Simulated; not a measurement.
# Ru2O6La2, r2SCAN: a self-consistent calculation at fixed positions

Program: an electronic-structure code (development build), plane waves with its own PAW datasets. The cell is a known structure type with other elements put in, at an estimated volume. It was generated, and needn't be a real material.

## Input

Lengths are in Å, energies in eV and positions fractional. Keys for the starting density, mixing and convergence are left out.

```yaml
crystal:
  lattice:
    - [4.04123315, 0.0, 0.0]
    - [0.0, 4.04123315, 0.0]
    - [0.0, 0.0, 8.08246631]
  atoms:
    - { symbol: Ru, position: [0.0, 0.0, 0.0], spin: 5.0 }
    - { symbol: Ru, position: [0.0, 0.0, 0.5], spin: 5.0 }
    - { symbol: O, position: [0.5, 0.0, 0.0] }
    - { symbol: O, position: [0.5, 0.0, 0.5] }
    - { symbol: O, position: [0.0, 0.5, 0.0] }
    - { symbol: O, position: [0.0, 0.5, 0.5] }
    - { symbol: O, position: [0.0, 0.0, 0.25] }
    - { symbol: O, position: [0.0, 0.0, 0.75] }
    - { symbol: La, position: [0.5, 0.5, 0.25] }
    - { symbol: La, position: [0.5, 0.5, 0.75] }
kpoints:
  mp_grid: { grid: [5, 5, 3], shift: [0.5, 0.5, 0.0] }
magnetization:
  spin_polarized: true
scf:
  occupations: { method: gaussian, width: 0.0806 }
hamiltonian:
  pseudopotentials: { kind: paw }
  xc: r2scan
basis:
  ecutwfc: 500
```

## Result

- Free energy: -27728.7167 eV per cell, -2772.8717 eV per atom (its zero depends on the PAW datasets)
- Energy extrapolated to zero smearing: -27728.7049 eV per cell
- Valence electrons: 90
- k-points at the start of the run: 12
- Spin: collinear
- Total spin moment of the cell: about 2.0 μB

Electrons near each atom are the smooth valence density's integral over a sphere (radii in Å: Ru 1.40, O 0.95, La 1.40). The spheres may overlap, only waves up to 11 Å⁻¹ are summed, and the values aren't ionic charges. The spin moments are the program's own, from other spheres that don't overlap.

| Atom | Electrons | Spin moment, μB |
|---|---|---|
| Ru 1 | 15.63 | 0.62 |
| Ru 2 | 15.63 | 0.62 |
| O 3 | 5.72 | 0.07 |
| O 4 | 5.72 | 0.07 |
| O 5 | 5.72 | 0.07 |
| O 6 | 5.72 | 0.07 |
| O 7 | 5.72 | 0.07 |
| O 8 | 5.72 | 0.07 |
| La 9 | 8.00 | -0.01 |
| La 10 | 8.00 | -0.01 |

Long-wave Fourier components of the smooth valence density, as the integral over the cell of the density times exp(-iG·r), in electrons:

| h k l | d, Å | Re | Im |
|---|---|---|---|
| 0 0 2 | 4.041 | 22.1 | 0.00 |
| 0 1 0 | 4.041 | 22.1 | 0.00 |
| 1 0 0 | 4.041 | 22.1 | 0.00 |
| 0 1 2 | 2.858 | 16.8 | 0.00 |
| 0 1 -2 | 2.858 | 16.8 | 0.00 |
| 1 0 2 | 2.858 | 16.8 | 0.00 |
| 1 0 -2 | 2.858 | 16.8 | 0.00 |
| 1 1 0 | 2.858 | 16.8 | 0.00 |
| 1 -1 0 | 2.858 | 16.8 | 0.00 |
| 1 1 2 | 2.333 | -12.0 | 0.00 |
| 1 1 -2 | 2.333 | -12.0 | 0.00 |
| 1 -1 2 | 2.333 | -12.0 | 0.00 |
| 1 -1 -2 | 2.333 | -12.0 | 0.00 |
| 0 0 4 | 2.021 | 32.9 | 0.00 |

This state isn't known to be the ground state.
